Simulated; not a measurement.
# Ag4Lu, r2SCAN: a self-consistent calculation at fixed positions

Program: an electronic-structure code (development build), plane waves with its own PAW datasets. The cell matches entry 2105365 of the Crystallography Open Database, at 1.018 times its volume per atom.

## Input

Lengths are in Å, energies in eV and positions fractional. Keys for the starting density, mixing and convergence are left out.

```yaml
crystal:
  lattice:
    - [0.0, 0.0, 4.182685]
    - [3.354517, -3.354517, 2.091343]
    - [3.354517, 3.354517, -2.091343]
  atoms:
    - { symbol: Ag, position: [0.4, 0.8, 0.6] }
    - { symbol: Ag, position: [0.2, 0.4, 0.8] }
    - { symbol: Ag, position: [0.6, 0.2, 0.4] }
    - { symbol: Ag, position: [0.8, 0.6, 0.2] }
    - { symbol: Lu, position: [0.0, 0.0, 0.0] }
kpoints:
  mp_grid: { grid: [5, 4, 4], shift: [0.5, 0.5, 0.5] }
magnetization:
  spin_polarized: false
scf:
  occupations: { method: fermi_dirac }
  lower_state_search: "off"
hamiltonian:
  pseudopotentials: { kind: paw }
  xc: r2scan
basis:
  ecutwfc: 500
```

## Result

- Free energy: -45160.5622 eV per cell, -9032.1124 eV per atom (its zero depends on the PAW datasets)
- Energy extrapolated to zero smearing: -45160.5404 eV per cell
- Valence electrons: 101
- k-points at the start of the run: 40
- Spin: not polarised

Electrons near each atom are the smooth valence density's integral over a sphere (radii in Å: Ag 1.40, Lu 1.40). The spheres may overlap, only waves up to 11 Å⁻¹ are summed, and the values aren't ionic charges.

| Atom | Electrons |
|---|---|
| Ag 1 | 18.13 |
| Ag 2 | 18.13 |
| Ag 3 | 18.13 |
| Ag 4 | 18.13 |
| Lu 5 | 22.86 |

Long-wave Fourier components of the smooth valence density, as its integral over the cell times exp(-iG·r), in electrons:

| h k l | d, Å | Re | Im |
|---|---|---|---|
| 0 1 0 | 4.744 | 5.00 | 0.00 |
| 0 0 1 | 4.744 | 4.99 | 0.00 |
| 1 0 0 | 3.549 | 4.59 | 0.00 |
| 1 1 0 | 3.549 | 4.59 | 0.00 |
| 1 1 -1 | 3.549 | 4.59 | 0.00 |
| 1 0 -1 | 3.549 | 4.59 | 0.00 |
| 0 1 1 | 3.354 | 4.54 | 0.00 |
| 0 1 -1 | 3.354 | 4.54 | 0.00 |
| 1 0 1 | 2.438 | 57.1 | 0.00 |
| 1 1 1 | 2.438 | 4.45 | 0.00 |
| 1 2 0 | 2.438 | 57.1 | 0.00 |
| 1 2 -1 | 2.438 | 4.45 | 0.00 |
| 1 -1 0 | 2.438 | 4.45 | 0.00 |
| 1 -1 -1 | 2.438 | 57.1 | 0.00 |

This state isn't known to be the ground state.
